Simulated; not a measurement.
# B6Pr2, PBE: a self-consistent calculation at fixed positions

Program: an electronic-structure code (development build), plane waves with its own PAW datasets. The cell is a known structure type with other elements put in, at an estimated volume. It was generated, and needn't be a real material.

## Input

Lengths are in Å, energies in eV and positions fractional. Keys for the starting density, mixing and convergence are left out.

```yaml
crystal:
  lattice:
    - [3.61983269, 3.61983269, 0.0]
    - [0.0, 3.61983269, 3.61983269]
    - [3.61983269, 0.0, 3.61983269]
  atoms:
    - { symbol: B, position: [0.0, 0.5, 0.0] }
    - { symbol: B, position: [0.5, 0.0, 0.5] }
    - { symbol: B, position: [0.0, 0.0, 0.5] }
    - { symbol: B, position: [0.5, 0.5, 0.0] }
    - { symbol: B, position: [0.0, 0.5, 0.5] }
    - { symbol: B, position: [0.5, 0.0, 0.0] }
    - { symbol: Pr, position: [0.0, 0.0, 0.0], spin: 2.0 }
    - { symbol: Pr, position: [0.5, 0.5, 0.5], spin: -2.0 }
kpoints:
  mp_grid: { grid: [4, 4, 4], shift: [0.0, 0.0, 0.0] }
magnetization:
  spin_polarized: true
scf:
  occupations: { method: tetrahedron }
hamiltonian:
  pseudopotentials: { kind: paw }
  xc: pbe
basis:
  ecutwfc: 420
```

## Result

- Free energy: -14796.1535 eV per cell, -1849.5192 eV per atom (its zero depends on the PAW datasets)
- Valence electrons: 44
- k-points at the start of the run: 8
- Spin: collinear
- Total spin moment of the cell: about 0.0 μB

Electrons near each atom are the smooth valence density's integral over a sphere (radii in Å: B 1.15, Pr 1.40). The spheres may overlap, only waves up to 11 Å⁻¹ are summed, and the values aren't ionic charges. The spin moments are the program's own, from other spheres that don't overlap.

| Atom | Electrons | Spin moment, μB |
|---|---|---|
| B 1 | 2.47 | 0.00 |
| B 2 | 2.47 | 0.00 |
| B 3 | 2.47 | 0.00 |
| B 4 | 2.47 | 0.00 |
| B 5 | 2.47 | 0.00 |
| B 6 | 2.47 | 0.00 |
| Pr 7 | 10.93 | 1.37 |
| Pr 8 | 10.93 | -1.37 |

Long-wave Fourier components of the smooth valence density, as its integral over the cell times exp(-iG·r), in electrons:

| h k l | d, Å | Re | Im |
|---|---|---|---|
| 1 1 0 | 3.620 | 11.0 | 0.00 |
| 1 0 1 | 3.620 | 11.0 | 0.00 |
| 0 1 1 | 3.620 | 11.0 | 0.00 |
| 0 1 -1 | 2.560 | 6.47 | 0.00 |
| 1 0 -1 | 2.560 | 6.47 | 0.00 |
| 1 1 2 | 2.560 | 6.47 | 0.00 |
| 1 2 1 | 2.560 | 6.47 | 0.00 |
| 1 -1 0 | 2.560 | 6.47 | 0.00 |
| 2 1 1 | 2.560 | 6.47 | 0.00 |
| 0 0 2 | 2.090 | 8.10 | 0.00 |
| 0 2 0 | 2.090 | 8.10 | 0.00 |
| 2 0 0 | 2.090 | 8.10 | 0.00 |
| 2 2 2 | 2.090 | 8.10 | 0.00 |
| 2 2 0 | 1.810 | 4.54 | 0.00 |

This state isn't known to be the ground state. An open f shell has many self-consistent states, and a run often ends in a higher one.
